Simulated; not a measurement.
# Ga4Ba4Ge4H4, PBE: a self-consistent calculation at fixed positions

Program: an electronic-structure code (development build), plane waves with its own PAW datasets. The cell is strained, with displaced atoms. It was generated, and needn't be a real material.

## Input

Lengths are in Å, energies in eV and positions fractional. Keys for the starting density, mixing and convergence are left out.

```yaml
crystal:
  lattice:
    - [4.607485, 7.696203, -0.001014]
    - [-4.30759, 7.523058, -0.182525]
    - [0.109275, -0.063795, 5.212009]
  atoms:
    - { symbol: Ga, position: [0.325128, 0.330265, 0.563031] }
    - { symbol: Ga, position: [0.323291, 0.828335, 0.547401] }
    - { symbol: Ga, position: [0.836212, 0.340871, 0.567089] }
    - { symbol: Ga, position: [0.826461, 0.832111, 0.554132] }
    - { symbol: Ba, position: [0.00432, 0.989237, 0.005872] }
    - { symbol: Ba, position: [0.01011, 0.490836, 0.009523] }
    - { symbol: Ba, position: [0.494674, 0.008561, 0.996443] }
    - { symbol: Ba, position: [0.506459, 0.481737, 0.021118] }
    - { symbol: Ge, position: [0.157316, 0.169327, 0.422289] }
    - { symbol: Ge, position: [0.164508, 0.666744, 0.452073] }
    - { symbol: Ge, position: [0.665765, 0.156398, 0.429758] }
    - { symbol: Ge, position: [0.661928, 0.666169, 0.430179] }
    - { symbol: H, position: [0.33177, 0.324722, 0.883495] }
    - { symbol: H, position: [0.320821, 0.838949, 0.878883] }
    - { symbol: H, position: [0.828064, 0.32596, 0.883288] }
    - { symbol: H, position: [0.837035, 0.83753, 0.903531] }
kpoints:
  mp_grid: { grid: [3, 3, 4], shift: [0.0, 0.5, 0.5] }
magnetization:
  spin_polarized: false
scf:
  occupations: { method: fermi_dirac }
  lower_state_search: "off"
hamiltonian:
  pseudopotentials: { kind: paw }
  xc: pbe
basis:
  ecutwfc: 420
```

## Result

- Free energy: -56181.3697 eV per cell, -3511.3356 eV per atom (its zero depends on the PAW datasets)
- Energy extrapolated to zero smearing: -56181.3652 eV per cell
- Valence electrons: 152
- k-points at the start of the run: 18
- Spin: not polarised

Electrons near each atom are the smooth valence density's integral over a sphere (radii in Å: Ga 1.40, Ba 1.40, Ge 1.40, H 0.66). The spheres may overlap, only waves up to 11 Å⁻¹ are summed, and the values aren't ionic charges.

| Atom | Electrons |
|---|---|
| Ga 1 | 12.09 |
| Ga 2 | 12.07 |
| Ga 3 | 12.09 |
| Ga 4 | 12.04 |
| Ba 5 | 7.37 |
| Ba 6 | 7.38 |
| Ba 7 | 7.36 |
| Ba 8 | 7.38 |
| Ge 9 | 12.92 |
| Ge 10 | 12.95 |
| Ge 11 | 12.87 |
| Ge 12 | 12.89 |
| H 13 | 0.70 |
| H 14 | 0.67 |
| H 15 | 0.69 |
| H 16 | 0.66 |

Long-wave Fourier components of the smooth valence density, as its integral over the cell times exp(-iG·r), in electrons:

| h k l | d, Å | Re | Im |
|---|---|---|---|
| 1 0 0 | 7.821 | 1.43 | -0.97 |
| 1 1 0 | 7.603 | -1.03 | 0.73 |
| 0 1 0 | 7.553 | -0.01 | -0.62 |
| 0 0 1 | 5.207 | -57.2 | -2.76 |
| 2 1 0 | 4.483 | 0.15 | -2.82 |
| 1 -1 0 | 4.452 | -0.05 | 0.39 |
| 0 1 -1 | 4.388 | 0.70 | -1.57 |
| 1 0 1 | 4.383 | -0.35 | 1.34 |
| 1 1 -1 | 4.348 | 1.90 | 0.76 |
| 1 2 0 | 4.332 | -0.07 | 4.73 |
| 1 0 -1 | 4.288 | -1.65 | -0.71 |
| 1 1 1 | 4.246 | -1.10 | 0.44 |
| 0 1 1 | 4.194 | 0.28 | -3.95 |
| 2 0 0 | 3.910 | -24.9 | -3.83 |

This state isn't known to be the ground state.
